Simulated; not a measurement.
# Ni3Pt, PBE: a self-consistent calculation at fixed positions

Program: an electronic-structure code (development build), plane waves with its own PAW datasets. The cell is a known structure type with other elements put in, then strained and with its atoms displaced. It was generated, and needn't be a real material.

## Input

Lengths are in Å, energies in eV and positions fractional. Keys for the starting density, mixing and convergence are left out.

```yaml
crystal:
  lattice:
    - [3.842378, 0.004959, -0.009771]
    - [0.004959, 3.847765, 0.022183]
    - [-0.009771, 0.022183, 3.856299]
  atoms:
    - { symbol: Ni, position: [0.974997, 0.492018, 0.485013] }
    - { symbol: Ni, position: [0.48948, 0.006176, 0.500187] }
    - { symbol: Ni, position: [0.489958, 0.518371, 0.999684] }
    - { symbol: Pt, position: [0.994343, 0.025213, 0.006828] }
kpoints:
  mp_grid: { grid: [5, 5, 5], shift: [0.5, 0.0, 0.0] }
magnetization:
  spin_polarized: false
scf:
  occupations: { method: fermi_dirac }
  lower_state_search: "off"
hamiltonian:
  pseudopotentials: { kind: paw }
  xc: pbe
basis:
  ecutwfc: 420
```

## Result

- Free energy: -30041.7471 eV per cell, -7510.4368 eV per atom (its zero depends on the PAW datasets)
- Energy extrapolated to zero smearing: -30041.5691 eV per cell
- Valence electrons: 72
- k-points at the start of the run: 63
- Spin: not polarised

Electrons near each atom are the smooth valence density's integral over a sphere (radii in Å: Ni 1.38, Pt 1.40). The spheres may overlap, only waves up to 11 Å⁻¹ are summed, and the values aren't ionic charges.

| Atom | Electrons |
|---|---|
| Ni 1 | 17.48 |
| Ni 2 | 17.46 |
| Ni 3 | 17.47 |
| Pt 4 | 16.93 |

Long-wave Fourier components of the smooth valence density, as its integral over the cell times exp(-iG·r), in electrons:

| h k l | d, Å | Re | Im |
|---|---|---|---|
| 0 0 1 | 3.856 | -1.87 | -1.93 |
| 0 1 0 | 3.848 | -1.99 | -1.68 |
| 1 0 0 | 3.842 | -2.07 | 0.88 |
| 0 1 1 | 2.740 | -3.33 | 1.88 |
| 1 0 -1 | 2.729 | -3.11 | 0.04 |
| 1 1 0 | 2.722 | -2.92 | -4.90 |
| 1 -1 0 | 2.715 | -3.36 | 1.45 |
| 1 0 1 | 2.715 | -2.71 | -3.29 |
| 0 1 -1 | 2.708 | -3.11 | 0.30 |
| 1 -1 -1 | 2.232 | 41.2 | 5.12 |
| 1 1 1 | 2.229 | 41.0 | 1.85 |
| 1 1 -1 | 2.219 | 41.3 | 0.39 |
| 1 -1 1 | 2.208 | 40.7 | 6.57 |
| 0 0 2 | 1.928 | 36.2 | 1.41 |

This state isn't known to be the ground state.
